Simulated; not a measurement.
# S2, LC-ωPBE: a self-consistent calculation at fixed positions

Program: an electronic-structure code (development build), plane waves with its own PAW datasets. The system is an isolated atom, molecule or cluster in a periodic box.

## Input

Lengths are in Å, energies in eV and positions fractional. Keys for the starting density, mixing and convergence are left out.

```yaml
crystal:
  lattice:
    - [10.10018, 0.0, 0.0]
    - [0.0, 7.852315, 0.0]
    - [0.0, 0.0, 8.115884]
  atoms:
    - { symbol: S, position: [0.402115683, 0.485073883, 0.461349903], spin: 2.0 }
    - { symbol: S, position: [0.597884317, 0.514926117, 0.538650097] }
kpoints:
  mp_grid: { grid: [1, 1, 1], shift: [0, 0, 0] }
magnetization:
  spin_polarized: true
scf:
  occupations: { method: fermi_dirac }
hamiltonian:
  pseudopotentials: { kind: paw }
  xc: lc_wpbe
basis:
  ecutwfc: 420
```

## Result

- Free energy: -1804.8603 eV per cell, -902.4301 eV per atom (its zero depends on the PAW datasets)
- Energy extrapolated to zero smearing: -1804.8603 eV per cell
- Valence electrons: 12
- k-points at the start of the run: 1
- Spin: collinear
- Total spin moment of the cell: about 2.0 μB

Electrons near each atom are the smooth valence density's integral over a sphere (radii in Å: S 1.32). The spheres may overlap, only waves up to 11 Å⁻¹ are summed, and the values aren't ionic charges. The spin moments are the program's own, from other spheres that don't overlap.

| Atom | Electrons | Spin moment, μB |
|---|---|---|
| S 1 | 5.07 | 0.52 |
| S 2 | 5.07 | 0.52 |

Long-wave Fourier components of the smooth valence density, as its integral over the cell times exp(-iG·r), in electrons:

| h k l | d, Å | Re | Im |
|---|---|---|---|
| 1 0 0 | 10.100 | -9.13 | 0.00 |
| 0 0 1 | 8.116 | -10.3 | 0.00 |
| 0 1 0 | 7.852 | -10.5 | 0.00 |
| 1 0 1 | 6.327 | 6.52 | 0.00 |
| 1 0 -1 | 6.327 | 9.14 | 0.00 |
| 1 1 0 | 6.199 | 7.46 | 0.00 |
| 1 -1 0 | 6.199 | 8.46 | 0.00 |
| 0 1 1 | 5.643 | 8.78 | 0.00 |
| 0 1 -1 | 5.643 | 9.19 | 0.00 |
| 2 0 0 | 5.050 | 3.07 | 0.00 |
| 1 1 1 | 4.926 | -5.11 | 0.00 |
| 1 1 -1 | 4.926 | -7.71 | 0.00 |
| 1 -1 1 | 4.926 | -6.29 | 0.00 |
| 1 -1 -1 | 4.926 | -8.27 | 0.00 |

This state isn't known to be the ground state.
